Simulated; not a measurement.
# Pd10Hg5Tl, r2SCAN: a self-consistent calculation at fixed positions

Program: an electronic-structure code (development build), plane waves with its own PAW datasets. The cell is a crystal's, with a point defect. It was generated, and needn't be a real material.

## Input

Lengths are in Å, energies in eV and positions fractional. Keys for the starting density, mixing and convergence are left out.

```yaml
crystal:
  lattice:
    - [11.299512, 0.123498, 0.015996]
    - [0.062758, 5.769909, -0.004952]
    - [0.006153, -0.003748, 4.331047]
  atoms:
    - { symbol: Pd, position: [0.26154, 0.062442, 0.993028] }
    - { symbol: Pd, position: [0.750697, 0.882603, 0.030424] }
    - { symbol: Pd, position: [0.725959, 0.370725, 0.960365] }
    - { symbol: Pd, position: [0.272717, 0.551834, 0.019538] }
    - { symbol: Hg, position: [0.123044, 0.355069, 0.511566] }
    - { symbol: Tl, position: [0.841096, 0.68303, 0.542865] }
    - { symbol: Hg, position: [0.615521, 0.151011, 0.438251] }
    - { symbol: Hg, position: [0.376098, 0.832635, 0.435402] }
    - { symbol: Pd, position: [0.004688, 0.502932, 0.987407] }
    - { symbol: Pd, position: [0.517071, 0.933619, 0.031405] }
    - { symbol: Pd, position: [0.371825, 0.302559, 0.505077] }
    - { symbol: Pd, position: [0.59756, 0.626996, 0.52062] }
    - { symbol: Pd, position: [0.919332, 0.222096, 0.432916] }
    - { symbol: Pd, position: [0.106356, 0.798726, 0.499014] }
    - { symbol: Hg, position: [0.974308, 0.993149, 0.091226] }
    - { symbol: Hg, position: [0.515947, 0.53018, 0.934988] }
kpoints:
  mp_grid: { grid: [2, 3, 4], shift: [0.0, 0.5, 0.5] }
magnetization:
  spin_polarized: false
scf:
  occupations: { method: cold, width: 0.0124 }
  lower_state_search: "off"
hamiltonian:
  pseudopotentials: { kind: paw }
  xc: r2scan
basis:
  ecutwfc: 500
```

## Result

- Free energy: -150448.7644 eV per cell, -9403.0478 eV per atom (its zero depends on the PAW datasets)
- Energy extrapolated to zero smearing: -150448.7644 eV per cell
- Valence electrons: 293
- k-points at the start of the run: 12
- Spin: not polarised

Electrons near each atom are the smooth valence density's integral over a sphere (radii in Å: Pd 1.40, Hg 1.40, Tl 1.40). The spheres may overlap, only waves up to 11 Å⁻¹ are summed, and the values aren't ionic charges.

| Atom | Electrons |
|---|---|
| Pd 1 | 17.17 |
| Pd 2 | 17.40 |
| Pd 3 | 17.30 |
| Pd 4 | 17.22 |
| Hg 5 | 18.82 |
| Tl 6 | 11.42 |
| Hg 7 | 18.76 |
| Hg 8 | 18.80 |
| Pd 9 | 17.30 |
| Pd 10 | 17.68 |
| Pd 11 | 17.25 |
| Pd 12 | 17.92 |
| Pd 13 | 17.99 |
| Pd 14 | 17.25 |
| Hg 15 | 19.25 |
| Hg 16 | 19.38 |

Long-wave Fourier components of the smooth valence density, as its integral over the cell times exp(-iG·r), in electrons:

| h k l | d, Å | Re | Im |
|---|---|---|---|
| 1 0 0 | 11.297 | -11.4 | -2.34 |
| 0 1 0 | 5.769 | -5.58 | 1.74 |
| 2 0 0 | 5.649 | 17.9 | -8.62 |
| 1 1 0 | 5.184 | 2.05 | -7.84 |
| 1 -1 0 | 5.093 | 1.16 | 16.5 |
| 0 0 1 | 4.331 | 3.28 | -16.5 |
| 2 1 0 | 4.081 | -0.72 | 19.8 |
| 1 0 1 | 4.048 | -2.53 | 5.54 |
| 1 0 -1 | 4.040 | -1.70 | 19.3 |
| 2 -1 0 | 3.993 | -2.07 | 9.01 |
| 3 0 0 | 3.766 | 22.9 | 11.3 |
| 0 1 -1 | 3.466 | 4.97 | 40.5 |
| 0 1 1 | 3.461 | 1.78 | -15.2 |
| 2 0 1 | 3.442 | -3.61 | 1.60 |

This state isn't known to be the ground state.
